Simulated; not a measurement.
# B17Au8, r2SCAN: a self-consistent calculation at fixed positions

Program: an electronic-structure code (development build), plane waves with its own PAW datasets. The cell is a crystal's, with a point defect. It was generated, and needn't be a real material.

## Input

Lengths are in Å, energies in eV and positions fractional. Keys for the starting density, mixing and convergence are left out.

```yaml
crystal:
  lattice:
    - [6.25849, -0.021033, -0.003804]
    - [-0.020348, 5.438591, 3.476093]
    - [0.016083, -5.460617, 3.510125]
  atoms:
    - { symbol: B, position: [0.490113, 0.422291, 0.079384] }
    - { symbol: B, position: [0.01023, 0.403743, 0.068447] }
    - { symbol: B, position: [0.002609, 0.902638, 0.581611] }
    - { symbol: B, position: [0.753323, 0.151378, 0.329098] }
    - { symbol: B, position: [0.490488, 0.912127, 0.588364] }
    - { symbol: B, position: [0.244166, 0.153341, 0.317019] }
    - { symbol: B, position: [0.254748, 0.653559, 0.831632] }
    - { symbol: B, position: [0.729247, 0.669748, 0.83706] }
    - { symbol: B, position: [0.248692, 0.321708, 0.170261] }
    - { symbol: B, position: [0.741958, 0.32318, 0.151264] }
    - { symbol: B, position: [0.765459, 0.835046, 0.668727] }
    - { symbol: B, position: [0.499049, 0.092843, 0.420143] }
    - { symbol: B, position: [0.251866, 0.812398, 0.659079] }
    - { symbol: B, position: [0.993754, 0.065326, 0.39869] }
    - { symbol: B, position: [0.999313, 0.59905, 0.927112] }
    - { symbol: B, position: [0.484648, 0.582094, 0.911069] }
    - { symbol: Au, position: [0.994285, 0.01068, 0.00745] }
    - { symbol: Au, position: [0.477882, 0.998596, 0.011346] }
    - { symbol: Au, position: [0.499498, 0.495309, 0.505209] }
    - { symbol: Au, position: [0.242153, 0.753485, 0.240417] }
    - { symbol: Au, position: [0.01596, 0.503811, 0.480307] }
    - { symbol: Au, position: [0.733104, 0.753673, 0.253648] }
    - { symbol: Au, position: [0.747077, 0.26767, 0.754459] }
    - { symbol: Au, position: [0.2523, 0.256106, 0.750026] }
    - { symbol: B, position: [0.058607, 0.253694, 0.257248] }
kpoints:
  mp_grid: { grid: [3, 3, 3], shift: [0.5, 0.5, 0.0] }
magnetization:
  spin_polarized: false
scf:
  occupations: { method: fermi_dirac }
  lower_state_search: "off"
hamiltonian:
  pseudopotentials: { kind: paw }
  xc: r2scan
basis:
  ecutwfc: 500
```

## Result

- Free energy: -107940.8904 eV per cell, -4317.6356 eV per atom (its zero depends on the PAW datasets)
- Energy extrapolated to zero smearing: -107940.7720 eV per cell
- Valence electrons: 203
- k-points at the start of the run: 14
- Spin: not polarised

Electrons near each atom are the smooth valence density's integral over a sphere (radii in Å: B 1.15, Au 1.40). The spheres may overlap, only waves up to 11 Å⁻¹ are summed, and the values aren't ionic charges.

| Atom | Electrons |
|---|---|
| B 1 | 3.09 |
| B 2 | 3.19 |
| B 3 | 3.16 |
| B 4 | 3.19 |
| B 5 | 2.99 |
| B 6 | 3.74 |
| B 7 | 3.32 |
| B 8 | 3.08 |
| B 9 | 3.75 |
| B 10 | 3.01 |
| B 11 | 3.10 |
| B 12 | 3.08 |
| B 13 | 3.20 |
| B 14 | 3.26 |
| B 15 | 3.04 |
| B 16 | 3.37 |
| Au 17 | 18.53 |
| Au 18 | 18.11 |
| Au 19 | 18.08 |
| Au 20 | 18.12 |
| Au 21 | 18.60 |
| Au 22 | 18.05 |
| Au 23 | 18.02 |
| Au 24 | 18.06 |
| B 25 | 5.84 |

Long-wave Fourier components of the smooth valence density, as its integral over the cell times exp(-iG·r), in electrons:

| h k l | d, Å | Re | Im |
|---|---|---|---|
| 1 0 0 | 6.258 | 0.66 | -5.13 |
| 0 0 1 | 5.898 | 1.74 | -5.85 |
| 0 1 0 | 5.865 | -1.49 | -2.76 |
| 0 1 -1 | 5.449 | 2.54 | 3.34 |
| 1 0 1 | 4.298 | -0.99 | -4.96 |
| 1 -1 0 | 4.289 | 1.46 | 2.15 |
| 1 0 -1 | 4.287 | 1.35 | 3.16 |
| 1 1 0 | 4.269 | 0.28 | -2.65 |
| 1 -1 1 | 4.123 | 2.58 | 0.92 |
| 1 1 -1 | 4.096 | 3.52 | -8.57 |
| 0 1 1 | 3.493 | 75.7 | -5.04 |
| 0 1 -2 | 3.232 | -0.79 | 6.38 |
| 0 2 -1 | 3.215 | 2.05 | -0.77 |
| 2 0 0 | 3.129 | 0.59 | -2.70 |

This state isn't known to be the ground state.
